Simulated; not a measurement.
# Pr4Pd4Pb2, a composed functional: a self-consistent calculation at fixed positions

Program: an electronic-structure code (development build), plane waves with its own PAW datasets. The cell is a known structure type with other elements put in, at an estimated volume. It was generated, and needn't be a real material.

## Input

Lengths are in Å, energies in eV and positions fractional. Keys for the starting density, mixing and convergence are left out.

```yaml
crystal:
  lattice:
    - [7.787489, 0.0, 0.0]
    - [0.0, 7.787489, 0.0]
    - [0.0, 0.0, 3.806235]
  atoms:
    - { symbol: Pr, position: [0.1773, 0.6773, 0.5] }
    - { symbol: Pr, position: [0.3227, 0.1773, 0.5] }
    - { symbol: Pr, position: [0.8227, 0.3227, 0.5] }
    - { symbol: Pr, position: [0.6773, 0.8227, 0.5] }
    - { symbol: Pd, position: [0.376, 0.876, 0.0] }
    - { symbol: Pd, position: [0.124, 0.376, 0.0] }
    - { symbol: Pd, position: [0.624, 0.124, 0.0] }
    - { symbol: Pd, position: [0.876, 0.624, 0.0] }
    - { symbol: Pb, position: [0.0, 0.0, 0.0] }
    - { symbol: Pb, position: [0.5, 0.5, 0.0] }
kpoints:
  mp_grid: { grid: [3, 3, 5], shift: [0.0, 0.0, 0.0] }
magnetization:
  spin_polarized: false
scf:
  occupations: { method: fermi_dirac }
  lower_state_search: "off"
hamiltonian:
  pseudopotentials: { kind: paw }
  xc: { exchange: rpbe, correlation: lyp }
basis:
  ecutwfc: 420
```

## Result

- Free energy: -79481.1639 eV per cell, -7948.1164 eV per atom (its zero depends on the PAW datasets)
- Energy extrapolated to zero smearing: -79480.3260 eV per cell
- Valence electrons: 152
- k-points at the start of the run: 9
- Spin: not polarised

Electrons near each atom are the smooth valence density's integral over a sphere (radii in Å: Pr 1.40, Pd 1.40, Pb 1.40). The spheres may overlap, only waves up to 11 Å⁻¹ are summed, and the values aren't ionic charges.

| Atom | Electrons |
|---|---|
| Pr 1 | 10.52 |
| Pr 2 | 10.52 |
| Pr 3 | 10.52 |
| Pr 4 | 10.52 |
| Pd 5 | 17.43 |
| Pd 6 | 17.43 |
| Pd 7 | 17.43 |
| Pd 8 | 17.43 |
| Pb 9 | 12.17 |
| Pb 10 | 12.17 |

Long-wave Fourier components of the smooth valence density, as its integral over the cell times exp(-iG·r), in electrons:

| h k l | d, Å | Re | Im |
|---|---|---|---|
| 1 1 0 | 5.507 | -16.7 | 0.00 |
| 1 -1 0 | 5.507 | -16.7 | 0.00 |
| 0 2 0 | 3.894 | 0.99 | 0.00 |
| 2 0 0 | 3.894 | 0.99 | 0.00 |
| 0 0 1 | 3.806 | 43.5 | 0.00 |
| 1 2 0 | 3.483 | 17.2 | 0.00 |
| 1 -2 0 | 3.483 | -17.2 | 0.00 |
| 2 1 0 | 3.483 | -17.2 | 0.00 |
| 2 -1 0 | 3.483 | 17.2 | 0.00 |
| 1 1 1 | 3.131 | -4.14 | 0.00 |
| 1 1 -1 | 3.131 | -4.14 | 0.00 |
| 1 -1 1 | 3.131 | -4.14 | 0.00 |
| 1 -1 -1 | 3.131 | -4.14 | 0.00 |
| 2 2 0 | 2.753 | 21.0 | 0.00 |

This state isn't known to be the ground state.
